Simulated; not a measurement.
# Ag2Co2S4, LDA with spin-orbit coupling: a self-consistent calculation at fixed positions

Program: an electronic-structure code (development build), plane waves with its own PAW datasets. The cell is a known structure type with other elements put in, at an estimated volume. It was generated, and needn't be a real material.

## Input

Lengths are in Å, energies in eV and positions fractional. Keys for the starting density, mixing and convergence are left out.

```yaml
crystal:
  lattice:
    - [0.0, 5.56428687, 0.0]
    - [5.56428687, 0.0, 0.0]
    - [2.78214344, 2.78214344, -5.01225485]
  atoms:
    - { symbol: Ag, position: [0.0, 0.0, 0.0] }
    - { symbol: Ag, position: [0.75, 0.25, 0.5] }
    - { symbol: Co, position: [0.5, 0.5, 0.0], spin: 3, spin_axis: [0.43661, 0.43661, -0.7866] }
    - { symbol: Co, position: [0.25, 0.75, 0.5], spin: -3, spin_axis: [0.43661, 0.43661, -0.7866] }
    - { symbol: S, position: [0.375, 0.425, 0.75] }
    - { symbol: S, position: [0.575, 0.125, 0.25] }
    - { symbol: S, position: [0.875, 0.825, 0.75] }
    - { symbol: S, position: [0.175, 0.625, 0.25] }
kpoints:
  mp_grid: { grid: [4, 4, 4], shift: [0.0, 0.0, 0.5] }
magnetization:
  noncollinear: true
  spin_orbit: true
scf:
  occupations: { method: fermi_dirac }
hamiltonian:
  pseudopotentials: { kind: paw_fr }
  xc: lda
basis:
  ecutwfc: 420
```

## Result

- Free energy: -28526.2332 eV per cell, -3565.7792 eV per atom (its zero depends on the PAW datasets)
- Energy extrapolated to zero smearing: -28526.1139 eV per cell
- Valence electrons: 96
- k-points at the start of the run: 40
- Spin: spinor wavefunctions
- Total spin moment of the cell: about (0.0, 0.0, 0.0) μB

Electrons near each atom are the smooth valence density's integral over a sphere (radii in Å: Ag 1.40, Co 1.39, S 1.32). The spheres may overlap, only waves up to 11 Å⁻¹ are summed, and the values aren't ionic charges. The spin moments are the program's own, under a smooth weight round each atom that overlaps its neighbours', so an atom can show some of a neighbour's spin and they needn't add up to the total.

| Atom | Electrons | Spin moment (x, y, z), μB |
|---|---|---|
| Ag 1 | 18.09 | 0.00, 0.00, 0.00 |
| Ag 2 | 18.09 | 0.00, 0.00, 0.00 |
| Co 3 | 17.09 | 0.80, 0.82, -0.01 |
| Co 4 | 17.09 | -0.82, -0.80, 0.01 |
| S 5 | 5.43 | 0.00, 0.00, 0.00 |
| S 6 | 5.43 | 0.00, 0.00, 0.00 |
| S 7 | 5.43 | 0.00, 0.00, 0.00 |
| S 8 | 5.43 | 0.00, 0.00, 0.00 |

Long-wave Fourier components of the smooth valence density, as its integral over the cell times exp(-iG·r), in electrons:

| h k l | d, Å | Re | Im |
|---|---|---|---|
| 0 1 1 | 4.865 | -0.81 | -0.81 |
| 1 0 1 | 4.865 | -0.81 | 0.81 |
| 0 1 0 | 4.865 | -0.81 | 0.81 |
| 1 0 0 | 4.865 | -0.81 | -0.81 |
| 1 1 2 | 3.095 | 51.2 | -10.3 |
| 1 -1 1 | 3.095 | 51.2 | 10.3 |
| 1 -1 -1 | 3.095 | 51.2 | -10.3 |
| 1 1 0 | 3.095 | 51.2 | 10.3 |
| 0 1 2 | 2.865 | 0.99 | -0.99 |
| 1 0 2 | 2.865 | 0.99 | 0.99 |
| 0 1 -1 | 2.865 | 0.99 | 0.99 |
| 1 0 -1 | 2.865 | 0.99 | -0.99 |
| 0 2 1 | 2.782 | 39.8 | 0.00 |
| 2 0 1 | 2.782 | 39.8 | 0.00 |

This state isn't known to be the ground state.
